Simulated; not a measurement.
# Au5K, PBE: a self-consistent calculation at fixed positions

Program: an electronic-structure code (development build), plane waves with its own PAW datasets. The cell is strained, with displaced atoms. It was generated, and needn't be a real material.

## Input

Lengths are in Å, energies in eV and positions fractional. Keys for the starting density, mixing and convergence are left out.

```yaml
crystal:
  lattice:
    - [2.819226, 5.024853, -0.055391]
    - [-2.812047, 5.020709, -0.14369]
    - [0.0699, -0.090989, 4.502758]
  atoms:
    - { symbol: Au, position: [0.50944, 0.484292, 0.502099] }
    - { symbol: Au, position: [0.490481, 0.001744, 0.496968] }
    - { symbol: Au, position: [0.992781, 0.508065, 0.501216] }
    - { symbol: Au, position: [0.327261, 0.336524, 0.005552] }
    - { symbol: Au, position: [0.6592, 0.677755, 0.996756] }
    - { symbol: K, position: [0.991783, 0.012601, 0.981008] }
kpoints:
  mp_grid: { grid: [4, 4, 4], shift: [0.0, 0.5, 0.0] }
magnetization:
  spin_polarized: false
scf:
  occupations: { method: fermi_dirac }
  lower_state_search: "off"
hamiltonian:
  pseudopotentials: { kind: paw }
  xc: pbe
basis:
  ecutwfc: 420
```

## Result

- Free energy: -67285.6520 eV per cell, -11214.2753 eV per atom (its zero depends on the PAW datasets)
- Energy extrapolated to zero smearing: -67285.6250 eV per cell
- Valence electrons: 104
- k-points at the start of the run: 32
- Spin: not polarised

Electrons near each atom are the smooth valence density's integral over a sphere (radii in Å: Au 1.40, K 1.40). The spheres may overlap, only waves up to 11 Å⁻¹ are summed, and the values aren't ionic charges.

| Atom | Electrons |
|---|---|
| Au 1 | 17.84 |
| Au 2 | 17.89 |
| Au 3 | 17.87 |
| Au 4 | 17.86 |
| Au 5 | 17.87 |
| K 6 | 7.88 |

Long-wave Fourier components of the smooth valence density, as its integral over the cell times exp(-iG·r), in electrons:

| h k l | d, Å | Re | Im |
|---|---|---|---|
| 1 1 0 | 5.020 | -25.2 | -0.22 |
| 1 0 0 | 4.915 | -24.5 | 0.39 |
| 0 1 0 | 4.905 | -23.7 | -0.80 |
| 0 0 1 | 4.498 | -8.47 | 0.60 |
| 1 1 -1 | 3.419 | 4.49 | -1.16 |
| 0 1 -1 | 3.395 | 6.58 | 0.62 |
| 1 0 1 | 3.331 | 4.67 | 0.06 |
| 1 0 -1 | 3.306 | 5.98 | -1.72 |
| 1 1 1 | 3.285 | 5.54 | 0.98 |
| 0 1 1 | 3.241 | 5.26 | 1.11 |
| 2 1 0 | 2.880 | 16.0 | 2.01 |
| 1 2 0 | 2.874 | 16.0 | -4.17 |
| 1 -1 0 | 2.815 | 15.5 | -1.03 |
| 2 2 0 | 2.510 | 24.2 | 1.43 |

This state isn't known to be the ground state.
